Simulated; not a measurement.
# LaAg3, r2SCAN: a self-consistent calculation at fixed positions

Program: an electronic-structure code (development build), plane waves with its own PAW datasets. The cell is a known structure type with other elements put in, at an estimated volume. It was generated, and needn't be a real material.

## Input

Lengths are in Å, energies in eV and positions fractional. Keys for the starting density, mixing and convergence are left out.

```yaml
crystal:
  lattice:
    - [4.475828, 0.0, 0.0]
    - [0.0, 4.475828, 0.0]
    - [0.0, 0.0, 4.475828]
  atoms:
    - { symbol: La, position: [0.0, 0.0, 0.0] }
    - { symbol: Ag, position: [0.0, 0.5, 0.5] }
    - { symbol: Ag, position: [0.5, 0.0, 0.5] }
    - { symbol: Ag, position: [0.5, 0.5, 0.0] }
kpoints:
  mp_grid: { grid: [4, 4, 4], shift: [0.0, 0.0, 0.0] }
magnetization:
  spin_polarized: false
scf:
  occupations: { method: cold, width: 0.0192 }
  lower_state_search: "off"
hamiltonian:
  pseudopotentials: { kind: paw }
  xc: r2scan
basis:
  ecutwfc: 500
```

## Result

- Free energy: -29076.4686 eV per cell, -7269.1171 eV per atom (its zero depends on the PAW datasets)
- Energy extrapolated to zero smearing: -29076.4682 eV per cell
- Valence electrons: 68
- k-points at the start of the run: 10
- Spin: not polarised

Electrons near each atom are the smooth valence density's integral over a sphere (radii in Å: La 1.40, Ag 1.40). The spheres may overlap, only waves up to 11 Å⁻¹ are summed, and the values aren't ionic charges.

| Atom | Electrons |
|---|---|
| La 1 | 8.18 |
| Ag 2 | 18.08 |
| Ag 3 | 18.08 |
| Ag 4 | 18.08 |

Long-wave Fourier components of the smooth valence density, as its integral over the cell times exp(-iG·r), in electrons:

| h k l | d, Å | Re | Im |
|---|---|---|---|
| 0 0 1 | 4.476 | -9.13 | 0.00 |
| 0 1 0 | 4.476 | -9.13 | 0.00 |
| 1 0 0 | 4.476 | -9.13 | 0.00 |
| 0 1 1 | 3.165 | -8.79 | 0.00 |
| 0 1 -1 | 3.165 | -8.79 | 0.00 |
| 1 0 1 | 3.165 | -8.79 | 0.00 |
| 1 0 -1 | 3.165 | -8.79 | 0.00 |
| 1 1 0 | 3.165 | -8.79 | 0.00 |
| 1 -1 0 | 3.165 | -8.79 | 0.00 |
| 1 1 1 | 2.584 | 36.5 | 0.00 |
| 1 1 -1 | 2.584 | 36.5 | 0.00 |
| 1 -1 1 | 2.584 | 36.5 | 0.00 |
| 1 -1 -1 | 2.584 | 36.5 | 0.00 |
| 0 0 2 | 2.238 | 30.9 | 0.00 |

This state isn't known to be the ground state.
